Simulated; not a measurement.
# TlSe, a composed functional: a self-consistent calculation at fixed positions

Program: an electronic-structure code (development build), plane waves with its own PAW datasets. The cell is a crystal's, with a point defect. It was generated, and needn't be a real material.

## Input

Lengths are in Å, energies in eV and positions fractional. Keys for the starting density, mixing and convergence are left out.

```yaml
crystal:
  lattice:
    - [1.690251, 3.044813, -0.014994]
    - [-1.738272, 3.072538, 0.002832]
    - [-0.028496, -0.011225, 5.330381]
  atoms:
    - { symbol: Tl, position: [0.354301, 0.337535, 0.249191] }
    - { symbol: Se, position: [0.64373, 0.664512, 0.748227] }
kpoints:
  mp_grid: { grid: [6, 6, 4], shift: [0.5, 0.0, 0.5] }
magnetization:
  spin_polarized: false
scf:
  occupations: { method: fermi_dirac }
  lower_state_search: "off"
hamiltonian:
  pseudopotentials: { kind: paw }
  xc: { exchange: r2scan, correlation: pbe }
basis:
  ecutwfc: 500
```

## Result

- Free energy: -16934.1262 eV per cell, -8467.0631 eV per atom (its zero depends on the PAW datasets)
- Energy extrapolated to zero smearing: -16934.1037 eV per cell
- Valence electrons: 29
- k-points at the start of the run: 72
- Spin: not polarised

Electrons near each atom are the smooth valence density's integral over a sphere (radii in Å: Tl 1.40, Se 1.40). The spheres may overlap, only waves up to 11 Å⁻¹ are summed, and the values aren't ionic charges.

| Atom | Electrons |
|---|---|
| Tl 1 | 11.17 |
| Se 2 | 14.71 |

Long-wave Fourier components of the smooth valence density, as its integral over the cell times exp(-iG·r), in electrons:

| h k l | d, Å | Re | Im |
|---|---|---|---|
| 0 0 1 | 5.330 | -0.10 | 3.72 |
| 1 1 0 | 3.058 | -6.47 | -3.66 |
| 0 1 0 | 3.011 | -9.21 | 3.43 |
| 1 0 0 | 2.970 | -10.9 | 3.04 |
| 0 0 2 | 2.665 | -15.9 | -0.28 |
| 1 1 -1 | 2.658 | -14.9 | 1.51 |
| 1 1 1 | 2.648 | 14.9 | -1.25 |
| 0 1 1 | 2.630 | -13.5 | -2.04 |
| 0 1 -1 | 2.614 | 13.5 | 1.80 |
| 1 0 -1 | 2.607 | 12.4 | 2.36 |
| 1 0 1 | 2.582 | -12.2 | -2.58 |
| 1 1 -2 | 2.014 | 4.30 | 3.46 |
| 1 1 2 | 2.005 | 4.03 | 3.61 |
| 0 1 2 | 2.003 | 6.09 | -3.18 |

This state isn't known to be the ground state.
